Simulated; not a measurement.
# C6As2N2, a composed functional: a self-consistent calculation at fixed positions

Program: an electronic-structure code (development build), plane waves with its own PAW datasets. The cell is a known structure type with other elements put in, at an estimated volume. It was generated, and needn't be a real material.

## Input

Lengths are in Å, energies in eV and positions fractional. Keys for the starting density, mixing and convergence are left out.

```yaml
crystal:
  lattice:
    - [5.086996, 0.0, 0.0]
    - [0.0, 5.086996, 0.0]
    - [0.0, 0.0, 3.797028]
  atoms:
    - { symbol: C, position: [0.2041, 0.7041, 0.0655] }
    - { symbol: C, position: [0.7041, 0.7959, 0.9345] }
    - { symbol: C, position: [0.7959, 0.2959, 0.0655] }
    - { symbol: C, position: [0.2959, 0.2041, 0.9345] }
    - { symbol: As, position: [0.0, 0.5, 0.548] }
    - { symbol: As, position: [0.5, 0.0, 0.452] }
    - { symbol: C, position: [0.0, 0.0, 0.5] }
    - { symbol: C, position: [0.5, 0.5, 0.5] }
    - { symbol: "N", position: [0.0, 0.0, 0.0] }
    - { symbol: "N", position: [0.5, 0.5, 0.0] }
kpoints:
  mp_grid: { grid: [4, 4, 5], shift: [0.0, 0.0, 0.5] }
magnetization:
  spin_polarized: false
scf:
  occupations: { method: fermi_dirac }
  lower_state_search: "off"
hamiltonian:
  pseudopotentials: { kind: paw }
  xc: { exchange: { pbe: 0.3, b88: 0.7 }, correlation: pbe }
basis:
  ecutwfc: 420
```

## Result

- Free energy: -11973.4754 eV per cell, -1197.3475 eV per atom (its zero depends on the PAW datasets)
- Energy extrapolated to zero smearing: -11973.3712 eV per cell
- Valence electrons: 64
- k-points at the start of the run: 18
- Spin: not polarised

Electrons near each atom are the smooth valence density's integral over a sphere (radii in Å: C 1.06, As 1.40, N 1.02). The spheres may overlap, only waves up to 11 Å⁻¹ are summed, and the values aren't ionic charges.

| Atom | Electrons |
|---|---|
| C 1 | 3.35 |
| C 2 | 3.35 |
| C 3 | 3.35 |
| C 4 | 3.35 |
| As 5 | 13.87 |
| As 6 | 13.87 |
| C 7 | 3.30 |
| C 8 | 3.30 |
| N 9 | 4.72 |
| N 10 | 4.72 |

Long-wave Fourier components of the smooth valence density, as its integral over the cell times exp(-iG·r), in electrons:

| h k l | d, Å | Re | Im |
|---|---|---|---|
| 0 0 1 | 3.797 | -9.65 | 0.00 |
| 1 1 0 | 3.597 | -10.5 | 0.00 |
| 1 -1 0 | 3.597 | -10.5 | 0.00 |
| 0 1 1 | 3.043 | 0.00 | -4.95 |
| 0 1 -1 | 3.043 | 0.00 | 4.95 |
| 1 0 1 | 3.043 | 0.00 | 4.95 |
| 1 0 -1 | 3.043 | 0.00 | -4.95 |
| 1 1 1 | 2.611 | 18.6 | -2.73 |
| 1 1 -1 | 2.611 | 18.6 | 2.73 |
| 1 -1 1 | 2.611 | 18.6 | 2.73 |
| 1 -1 -1 | 2.611 | 18.6 | -2.73 |
| 0 2 0 | 2.543 | 20.8 | 0.00 |
| 2 0 0 | 2.543 | 20.8 | 0.00 |
| 1 2 0 | 2.275 | -3.15 | 0.00 |

This state isn't known to be the ground state.
